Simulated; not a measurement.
# Cd2In4S8, PBE: a self-consistent calculation at fixed positions

Program: an electronic-structure code (development build), plane waves with its own PAW datasets. The cell is a crystal's, with a point defect. It was generated, and needn't be a real material.

## Input

Lengths are in Å, energies in eV and positions fractional. Keys for the starting density, mixing and convergence are left out.

```yaml
crystal:
  lattice:
    - [-0.13449, 5.211532, 5.242973]
    - [5.210933, -0.069856, 5.178339]
    - [5.15342, 5.089384, -0.012342]
  atoms:
    - { symbol: Cd, position: [0.022463, 0.989978, 0.973503] }
    - { symbol: Cd, position: [0.249216, 0.254067, 0.244316] }
    - { symbol: In, position: [0.645859, 0.614581, 0.624894] }
    - { symbol: In, position: [0.109491, 0.619895, 0.637023] }
    - { symbol: S, position: [0.657589, 0.628881, 0.08878] }
    - { symbol: In, position: [0.606173, 0.139212, 0.640369] }
    - { symbol: S, position: [0.391837, 0.387209, 0.389313] }
    - { symbol: S, position: [0.401998, 0.865995, 0.873762] }
    - { symbol: S, position: [0.394696, 0.366375, 0.854558] }
    - { symbol: In, position: [0.865422, 0.407357, 0.857551] }
    - { symbol: S, position: [0.859715, 0.384669, 0.378041] }
    - { symbol: S, position: [0.853521, 0.846251, 0.885] }
    - { symbol: S, position: [0.395072, 0.824124, 0.398473] }
    - { symbol: S, position: [0.866071, 0.863648, 0.429647] }
kpoints:
  mp_grid: { grid: [3, 3, 3], shift: [0.5, 0.0, 0.5] }
magnetization:
  spin_polarized: false
scf:
  occupations: { method: fermi_dirac, width: 0.0937 }
  lower_state_search: "off"
hamiltonian:
  pseudopotentials: { kind: paw }
  xc: pbe
basis:
  ecutwfc: 420
```

## Result

- Free energy: -46114.4453 eV per cell, -3293.8890 eV per atom (its zero depends on the PAW datasets)
- Energy extrapolated to zero smearing: -46114.4030 eV per cell
- Valence electrons: 140
- k-points at the start of the run: 14
- Spin: not polarised

Electrons near each atom are the smooth valence density's integral over a sphere (radii in Å: Cd 1.40, In 1.40, S 1.32). The spheres may overlap, only waves up to 11 Å⁻¹ are summed, and the values aren't ionic charges.

| Atom | Electrons |
|---|---|
| Cd 1 | 18.97 |
| Cd 2 | 18.92 |
| In 3 | 11.84 |
| In 4 | 11.85 |
| S 5 | 5.39 |
| In 6 | 11.73 |
| S 7 | 5.42 |
| S 8 | 5.44 |
| S 9 | 5.57 |
| In 10 | 12.05 |
| S 11 | 5.40 |
| S 12 | 5.56 |
| S 13 | 5.37 |
| S 14 | 5.49 |

Long-wave Fourier components of the smooth valence density, as its integral over the cell times exp(-iG·r), in electrons:

| h k l | d, Å | Re | Im |
|---|---|---|---|
| 1 0 0 | 6.147 | 9.29 | -0.11 |
| 0 1 0 | 6.047 | -3.70 | -7.28 |
| 0 0 1 | 5.958 | 1.52 | 14.8 |
| 1 1 1 | 5.940 | 7.42 | -0.01 |
| 0 1 1 | 5.246 | 0.56 | -8.46 |
| 1 1 0 | 5.216 | -5.24 | -1.14 |
| 1 0 1 | 5.183 | -3.09 | -0.33 |
| 1 -1 0 | 3.756 | 20.0 | -8.88 |
| 1 0 -1 | 3.726 | 41.0 | -4.51 |
| 2 1 1 | 3.694 | 31.0 | -0.64 |
| 1 2 1 | 3.673 | 20.2 | 4.26 |
| 0 1 -1 | 3.659 | 31.0 | 0.71 |
| 1 1 2 | 3.621 | 41.0 | 4.55 |
| 1 -1 -1 | 3.207 | 12.0 | 20.6 |

This state isn't known to be the ground state.
